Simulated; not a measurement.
# O6CoReSr2, r2SCAN: a self-consistent calculation at fixed positions

Program: an electronic-structure code (development build), plane waves with its own PAW datasets. The cell is a slab in vacuum. It was generated, and needn't be a real material.

## Input

Lengths are in Å, energies in eV and positions fractional. Keys for the starting density, mixing and convergence are left out.

```yaml
crystal:
  lattice:
    - [5.567122, 0.0, 0.0]
    - [-2.783947, 4.855949, 0.0]
    - [0.0, 0.0, 20.31267413]
  atoms:
    - { symbol: O, position: [0.338947, 0.209981, 0.42434397] }
    - { symbol: O, position: [0.794021, 0.212342, 0.42890206] }
    - { symbol: O, position: [0.880999, 0.525003, 0.53559812] }
    - { symbol: O, position: [0.438705, 0.49442, 0.53465817] }
    - { symbol: Co, position: [0.311278, 0.711538, 0.58154205] }
    - { symbol: Re, position: [0.629863, 0.361529, 0.48150629] }
    - { symbol: Sr, position: [0.956797, 0.031054, 0.53626595] }
    - { symbol: Sr, position: [0.302131, 0.679844, 0.41845795] }
    - { symbol: O, position: [0.8086, 0.676566, 0.41941335] }
    - { symbol: O, position: [0.454285, 0.036197, 0.53248042] }
kpoints:
  mp_grid: { grid: [4, 4, 1], shift: [0.0, 0.5, 0.0] }
magnetization:
  spin_polarized: false
scf:
  occupations: { method: gaussian, width: 0.0127 }
  lower_state_search: "off"
hamiltonian:
  pseudopotentials: { kind: paw }
  xc: r2scan
efield:
  axis: 3
  dipole_correction: true
basis:
  ecutwfc: 500
```

## Result

- Free energy: -26533.8386 eV per cell, -2653.3839 eV per atom (its zero depends on the PAW datasets)
- Energy extrapolated to zero smearing: -26533.8374 eV per cell
- Valence electrons: 88
- k-points at the start of the run: 8
- Spin: not polarised

Electrons near each atom are the smooth valence density's integral over a sphere (radii in Å: O 0.95, Co 1.39, Re 1.40, Sr 1.40). The spheres may overlap, only waves up to 11 Å⁻¹ are summed, and the values aren't ionic charges.

| Atom | Electrons |
|---|---|
| O 1 | 5.74 |
| O 2 | 5.72 |
| O 3 | 5.97 |
| O 4 | 5.78 |
| Co 5 | 16.62 |
| Re 6 | 15.68 |
| Sr 7 | 7.97 |
| Sr 8 | 7.93 |
| O 9 | 5.63 |
| O 10 | 5.80 |

Long-wave Fourier components of the smooth valence density, as its integral over the cell times exp(-iG·r), in electrons:

| h k l | d, Å | Re | Im |
|---|---|---|---|
| 0 0 1 | 20.313 | -80.8 | -0.47 |
| 0 0 2 | 10.156 | 61.5 | 0.13 |
| 0 0 3 | 6.771 | -35.5 | 1.47 |
| 0 0 4 | 5.078 | 9.80 | -4.22 |
| 0 1 0 | 4.856 | -12.3 | 4.34 |
| 1 -1 0 | 4.830 | -12.2 | -5.12 |
| 1 0 0 | 4.830 | -14.7 | -4.16 |
| 0 1 1 | 4.723 | 4.23 | -1.67 |
| 0 1 -1 | 4.723 | 18.4 | -2.99 |
| 1 -1 1 | 4.699 | 5.01 | 1.76 |
| 1 -1 -1 | 4.699 | 16.0 | 10.1 |
| 1 0 1 | 4.699 | 20.3 | 1.39 |
| 1 0 -1 | 4.699 | 6.89 | 3.45 |
| 0 1 2 | 4.381 | 3.76 | -4.10 |

This state isn't known to be the ground state.
